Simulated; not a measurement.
# Zr, r2SCAN: a self-consistent calculation at fixed positions

Program: an electronic-structure code (development build), plane waves with its own PAW datasets. The cell is a known structure type with other elements put in, then strained and with its atoms displaced. It was generated, and needn't be a real material.

## Input

Lengths are in Å, energies in eV and positions fractional. Keys for the starting density, mixing and convergence are left out.

```yaml
crystal:
  lattice:
    - [-1.738565, 1.733583, 1.740953]
    - [1.735827, -1.733177, 1.73781]
    - [1.743011, 1.737622, -1.740547]
  atoms:
    - { symbol: Zr, position: [0.998111, 0.920422, 0.956305] }
kpoints:
  mp_grid: { grid: [7, 7, 7], shift: [0.0, 0.5, 0.5] }
magnetization:
  spin_polarized: false
scf:
  occupations: { method: fermi_dirac }
  lower_state_search: "off"
hamiltonian:
  pseudopotentials: { kind: paw }
  xc: r2scan
basis:
  ecutwfc: 500
```

## Result

- Free energy: -4194.8816 eV per cell, -4194.8816 eV per atom (its zero depends on the PAW datasets)
- Energy extrapolated to zero smearing: -4194.8574 eV per cell
- Valence electrons: 12
- k-points at the start of the run: 172
- Spin: not polarised

Electrons near each atom are the smooth valence density's integral over a sphere (radii in Å: Zr 1.40). The spheres may overlap, only waves up to 11 Å⁻¹ are summed, and the values aren't ionic charges.

| Atom | Electrons |
|---|---|
| Zr 1 | 10.23 |

Long-wave Fourier components of the smooth valence density, as its integral over the cell times exp(-iG·r), in electrons:

| h k l | d, Å | Re | Im |
|---|---|---|---|
| 1 0 -1 | 2.462 | 4.36 | -1.17 |
| 0 0 1 | 2.460 | 4.35 | 1.22 |
| 0 1 0 | 2.458 | 3.95 | 2.16 |
| 1 0 0 | 2.458 | 4.52 | 0.05 |
| 0 1 -1 | 2.457 | 4.38 | 1.01 |
| 1 -1 0 | 2.454 | 3.97 | -2.11 |
| 1 -1 -1 | 1.739 | 1.69 | -1.61 |
| 1 1 -1 | 1.739 | 2.27 | 0.55 |
| 1 -1 1 | 1.736 | 2.27 | -0.49 |
| 1 0 -2 | 1.422 | 0.96 | -0.57 |
| 1 1 -2 | 1.421 | 1.12 | -0.04 |
| 0 1 1 | 1.420 | 0.80 | 0.78 |
| 2 0 -1 | 1.420 | 1.08 | -0.28 |
| 1 1 0 | 1.420 | 0.97 | 0.55 |

This state isn't known to be the ground state.
